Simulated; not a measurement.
# In8Sb8Se, r2SCAN: a self-consistent calculation at fixed positions

Program: an electronic-structure code (development build), plane waves with its own PAW datasets. The cell is a crystal's, with a point defect. It was generated, and needn't be a real material.

## Input

Lengths are in Å, energies in eV and positions fractional. Keys for the starting density, mixing and convergence are left out.

```yaml
crystal:
  lattice:
    - [5.702669, -2.800885, -0.024763]
    - [5.84778, 8.681938, -0.304705]
    - [-0.103417, -0.14702, 6.303036]
  atoms:
    - { symbol: In, position: [0.949712, 0.006905, 0.994955] }
    - { symbol: In, position: [0.994136, 0.013566, 0.495083] }
    - { symbol: In, position: [0.747525, 0.261944, 0.029588] }
    - { symbol: In, position: [0.766634, 0.256594, 0.494831] }
    - { symbol: In, position: [0.477821, 0.501367, 0.014287] }
    - { symbol: In, position: [0.490389, 0.516233, 0.490317] }
    - { symbol: In, position: [0.253655, 0.735408, 0.024139] }
    - { symbol: In, position: [0.266047, 0.735754, 0.498734] }
    - { symbol: Sb, position: [0.876678, 0.614414, 0.111044] }
    - { symbol: Sb, position: [0.875759, 0.609075, 0.624403] }
    - { symbol: Sb, position: [0.624793, 0.864247, 0.085759] }
    - { symbol: Sb, position: [0.628952, 0.856136, 0.608058] }
    - { symbol: Sb, position: [0.381937, 0.113985, 0.149997] }
    - { symbol: Sb, position: [0.364471, 0.103368, 0.626762] }
    - { symbol: Sb, position: [0.129319, 0.364053, 0.162474] }
    - { symbol: Sb, position: [0.133948, 0.388265, 0.63608] }
    - { symbol: Se, position: [0.109403, 0.193952, 0.379851] }
kpoints:
  mp_grid: { grid: [3, 2, 3], shift: [0.0, 0.0, 0.0] }
magnetization:
  spin_polarized: false
scf:
  occupations: { method: methfessel_paxton, width: 0.176 }
  lower_state_search: "off"
hamiltonian:
  pseudopotentials: { kind: paw }
  xc: r2scan
basis:
  ecutwfc: 500
```

## Result

- Free energy: -102353.0389 eV per cell, -6020.7670 eV per atom (its zero depends on the PAW datasets)
- Energy extrapolated to zero smearing: -102353.0349 eV per cell
- Valence electrons: 240
- k-points at the start of the run: 10
- Spin: not polarised

Electrons near each atom are the smooth valence density's integral over a sphere (radii in Å: In 1.40, Sb 1.40, Se 1.40). The spheres may overlap, only waves up to 11 Å⁻¹ are summed, and the values aren't ionic charges.

| Atom | Electrons |
|---|---|
| In 1 | 11.50 |
| In 2 | 11.78 |
| In 3 | 11.54 |
| In 4 | 11.73 |
| In 5 | 11.56 |
| In 6 | 11.60 |
| In 7 | 11.52 |
| In 8 | 11.57 |
| Sb 9 | 13.14 |
| Sb 10 | 13.22 |
| Sb 11 | 13.18 |
| Sb 12 | 13.15 |
| Sb 13 | 13.35 |
| Sb 14 | 13.30 |
| Sb 15 | 13.39 |
| Sb 16 | 13.29 |
| Se 17 | 16.31 |

Long-wave Fourier components of the smooth valence density, as its integral over the cell times exp(-iG·r), in electrons:

| h k l | d, Å | Re | Im |
|---|---|---|---|
| 0 1 0 | 10.358 | -0.06 | -12.3 |
| 0 0 1 | 6.295 | -12.2 | -15.9 |
| 1 0 0 | 6.295 | 10.1 | -8.33 |
| 1 1 0 | 5.735 | -18.5 | -17.1 |
| 0 1 -1 | 5.521 | 11.7 | 13.2 |
| 0 1 1 | 5.248 | -16.7 | 8.67 |
| 0 2 0 | 5.179 | -5.60 | -15.1 |
| 1 -1 0 | 5.082 | 10.1 | 17.9 |
| 1 0 -1 | 4.452 | -1.38 | 16.8 |
| 1 0 1 | 4.450 | -16.7 | 6.28 |
| 1 1 -1 | 4.309 | 11.4 | 17.5 |
| 1 2 0 | 4.295 | -15.4 | -3.78 |
| 1 1 1 | 4.174 | -4.49 | 13.9 |
| 0 2 -1 | 4.116 | 11.2 | -2.96 |

This state isn't known to be the ground state.
